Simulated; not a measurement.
# HSe4SnCu2, r2SCAN: a self-consistent calculation at fixed positions

Program: an electronic-structure code (development build), plane waves with its own PAW datasets. The cell is a known structure type with other elements put in, at an estimated volume. It was generated, and needn't be a real material.

## Input

Lengths are in Å, energies in eV and positions fractional. Keys for the starting density, mixing and convergence are left out.

```yaml
crystal:
  lattice:
    - [0.0, 5.575566, 0.0]
    - [5.575566, 0.0, 0.0]
    - [2.787783, 2.787783, -5.565433]
  atoms:
    - { symbol: H, position: [0.0, 0.0, 0.0] }
    - { symbol: Se, position: [0.3702, 0.3702, 0.7384] }
    - { symbol: Se, position: [0.6298, 0.1086, 0.2616] }
    - { symbol: Se, position: [0.8914, 0.8914, 0.7384] }
    - { symbol: Se, position: [0.1086, 0.6298, 0.2616] }
    - { symbol: Sn, position: [0.5, 0.5, 0.0] }
    - { symbol: Cu, position: [0.75, 0.25, 0.5] }
    - { symbol: Cu, position: [0.25, 0.75, 0.5] }
kpoints:
  mp_grid: { grid: [4, 4, 3], shift: [0.5, 0.5, 0.0] }
magnetization:
  spin_polarized: false
scf:
  occupations: { method: gaussian, width: 0.0154 }
  lower_state_search: "off"
hamiltonian:
  pseudopotentials: { kind: paw }
  xc: r2scan
basis:
  ecutwfc: 500
```

## Result

- Free energy: -41230.1158 eV per cell, -5153.7645 eV per atom (its zero depends on the PAW datasets)
- Energy extrapolated to zero smearing: -41230.1146 eV per cell
- Valence electrons: 117
- k-points at the start of the run: 16
- Spin: not polarised

Electrons near each atom are the smooth valence density's integral over a sphere (radii in Å: H 0.66, Se 1.40, Sn 1.40, Cu 1.40). The spheres may overlap, only waves up to 11 Å⁻¹ are summed, and the values aren't ionic charges.

| Atom | Electrons |
|---|---|
| H 1 | 0.42 |
| Se 2 | 15.06 |
| Se 3 | 15.06 |
| Se 4 | 15.06 |
| Se 5 | 15.06 |
| Sn 6 | 12.31 |
| Cu 7 | 18.65 |
| Cu 8 | 18.65 |

Long-wave Fourier components of the smooth valence density, as its integral over the cell times exp(-iG·r), in electrons:

| h k l | d, Å | Re | Im |
|---|---|---|---|
| 0 0 1 | 5.565 | -26.5 | 0.00 |
| 0 1 0 | 4.985 | -7.70 | 0.00 |
| 0 1 1 | 4.985 | -7.70 | 0.00 |
| 1 0 0 | 4.985 | -7.70 | 0.00 |
| 1 0 1 | 4.985 | -7.70 | 0.00 |
| 1 1 1 | 3.942 | -21.5 | 0.00 |
| 1 -1 0 | 3.942 | -21.5 | 0.00 |
| 1 1 0 | 3.217 | 39.1 | 45.1 |
| 1 1 2 | 3.217 | 39.1 | -45.1 |
| 1 -1 1 | 3.217 | 39.1 | 45.1 |
| 1 -1 -1 | 3.217 | 39.1 | -45.1 |
| 0 1 2 | 3.089 | -9.91 | 0.00 |
| 0 1 -1 | 3.089 | -9.91 | 0.00 |
| 1 0 2 | 3.089 | -9.91 | 0.00 |

This state isn't known to be the ground state.
